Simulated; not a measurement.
# N6Mg6B2, a composed functional: a self-consistent calculation at fixed positions

Program: an electronic-structure code (development build), plane waves with its own PAW datasets. The cell is a known structure type with other elements put in, at an estimated volume, with no exact symmetry. It was generated, and needn't be a real material.

## Input

Lengths are in Å, energies in eV and positions fractional. Keys for the starting density, mixing and convergence are left out.

```yaml
crystal:
  lattice:
    - [1.78923958, 3.10508592, 0.00120844]
    - [-1.79617189, 3.10909344, -0.00317722]
    - [0.01984194, -0.00514195, 16.20252105]
  atoms:
    - { symbol: "N", position: [0.338847, 0.336654, 0.252708] }
    - { symbol: "N", position: [0.664856, 0.676251, 0.750413] }
    - { symbol: "N", position: [0.010055, 0.989889, 0.085787] }
    - { symbol: "N", position: [0.003369, 0.013534, 0.584198] }
    - { symbol: "N", position: [0.000384, 0.029091, 0.418854] }
    - { symbol: "N", position: [0.006423, 0.00856, 0.918211] }
    - { symbol: Mg, position: [0.323404, 0.355741, 0.12185] }
    - { symbol: Mg, position: [0.678667, 0.647028, 0.625753] }
    - { symbol: Mg, position: [0.33882, 0.322998, 0.3747] }
    - { symbol: Mg, position: [0.664813, 0.675579, 0.878987] }
    - { symbol: Mg, position: [0.028914, 0.000405, 0.251277] }
    - { symbol: Mg, position: [0.991538, 0.995223, 0.747721] }
    - { symbol: B, position: [0.014231, 0.999109, 0.996826] }
    - { symbol: B, position: [0.99545, 0.003286, 0.501724] }
kpoints:
  mp_grid: { grid: [6, 6, 2], shift: [0.5, 0.0, 0.5] }
magnetization:
  spin_polarized: false
scf:
  occupations: { method: fermi_dirac }
  lower_state_search: "off"
hamiltonian:
  pseudopotentials: { kind: paw }
  xc: { exchange: { pbe: 0.86, rpw86: 0.14 }, correlation: pbe }
basis:
  ecutwfc: 420
```

## Result

- Free energy: -14183.1563 eV per cell, -1013.0826 eV per atom (its zero depends on the PAW datasets)
- Energy extrapolated to zero smearing: -14183.1563 eV per cell
- Valence electrons: 96
- k-points at the start of the run: 36
- Spin: not polarised

Electrons near each atom are the smooth valence density's integral over a sphere (radii in Å: N 1.02, Mg 1.40, B 1.15). The spheres may overlap, only waves up to 11 Å⁻¹ are summed, and the values aren't ionic charges.

| Atom | Electrons |
|---|---|
| N 1 | 4.94 |
| N 2 | 4.93 |
| N 3 | 5.05 |
| N 4 | 5.17 |
| N 5 | 5.14 |
| N 6 | 5.25 |
| Mg 7 | 9.37 |
| Mg 8 | 9.42 |
| Mg 9 | 9.45 |
| Mg 10 | 9.34 |
| Mg 11 | 9.48 |
| Mg 12 | 9.48 |
| B 13 | 4.33 |
| B 14 | 4.37 |

Long-wave Fourier components of the smooth valence density, as its integral over the cell times exp(-iG·r), in electrons:

| h k l | d, Å | Re | Im |
|---|---|---|---|
| 0 0 1 | 16.203 | 0.01 | 0.03 |
| 0 0 2 | 8.101 | -12.9 | -0.12 |
| 0 0 3 | 5.401 | 1.55 | 0.19 |
| 0 0 4 | 4.051 | -11.9 | 0.51 |
| 0 0 5 | 3.240 | -2.48 | 0.37 |
| 0 1 0 | 3.109 | 12.7 | -0.59 |
| 1 1 0 | 3.107 | 13.6 | -1.90 |
| 1 0 0 | 3.103 | 13.8 | -1.30 |
| 0 1 -1 | 3.054 | 23.2 | 1.71 |
| 1 1 -1 | 3.052 | -22.1 | 1.28 |
| 0 1 1 | 3.051 | -23.9 | 2.42 |
| 1 1 1 | 3.051 | 21.8 | 0.57 |
| 1 0 1 | 3.048 | -25.8 | -0.35 |
| 1 0 -1 | 3.046 | 25.3 | -1.15 |

This state isn't known to be the ground state.
